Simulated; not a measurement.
# La2Mg3, r2SCAN: a self-consistent calculation at fixed positions

Program: an electronic-structure code (development build), plane waves with its own PAW datasets. The cell is a crystal's, with a point defect. It was generated, and needn't be a real material.

## Input

Lengths are in Å, energies in eV and positions fractional. Keys for the starting density, mixing and convergence are left out.

```yaml
crystal:
  lattice:
    - [0.018619, 4.493045, 4.389727]
    - [4.348278, -0.275759, 4.684105]
    - [4.02761, 4.466755, 0.044909]
  atoms:
    - { symbol: La, position: [0.128135, 0.119271, 0.120708] }
    - { symbol: La, position: [0.882615, 0.861858, 0.86351] }
    - { symbol: Mg, position: [0.511607, 0.48341, 0.491832] }
    - { symbol: Mg, position: [0.024045, 0.518574, 0.491001] }
    - { symbol: Mg, position: [0.490207, 0.504396, 0.008737] }
kpoints:
  mp_grid: { grid: [4, 4, 4], shift: [0.0, 0.5, 0.0] }
magnetization:
  spin_polarized: false
scf:
  occupations: { method: fermi_dirac }
  lower_state_search: "off"
hamiltonian:
  pseudopotentials: { kind: paw }
  xc: r2scan
basis:
  ecutwfc: 500
```

## Result

- Free energy: -18307.6979 eV per cell, -3661.5396 eV per atom (its zero depends on the PAW datasets)
- Energy extrapolated to zero smearing: -18307.6141 eV per cell
- Valence electrons: 52
- k-points at the start of the run: 32
- Spin: not polarised

Electrons near each atom are the smooth valence density's integral over a sphere (radii in Å: La 1.40, Mg 1.40). The spheres may overlap, only waves up to 11 Å⁻¹ are summed, and the values aren't ionic charges.

| Atom | Electrons |
|---|---|
| La 1 | 8.14 |
| La 2 | 8.14 |
| Mg 3 | 8.86 |
| Mg 4 | 8.88 |
| Mg 5 | 8.87 |

Long-wave Fourier components of the smooth valence density, as its integral over the cell times exp(-iG·r), in electrons:

| h k l | d, Å | Re | Im |
|---|---|---|---|
| 0 1 0 | 5.454 | -15.6 | 1.00 |
| 1 1 1 | 5.032 | -2.12 | -3.52 |
| 1 0 0 | 4.995 | 1.69 | -1.54 |
| 0 0 1 | 4.934 | 1.29 | -0.90 |
| 1 0 1 | 4.605 | -8.40 | 0.55 |
| 1 1 0 | 4.500 | 8.40 | 2.77 |
| 0 1 1 | 4.163 | 7.33 | 1.36 |
| 0 1 -1 | 3.303 | 16.2 | -0.99 |
| 1 -1 0 | 3.194 | 15.5 | -1.18 |
| 1 2 1 | 3.177 | -15.2 | 2.92 |
| 2 1 1 | 3.140 | -1.75 | -3.14 |
| 1 1 2 | 2.992 | -0.75 | 0.52 |
| 1 0 -1 | 2.947 | 0.81 | -0.88 |
| 1 -1 1 | 2.862 | 12.2 | 1.02 |

This state isn't known to be the ground state.
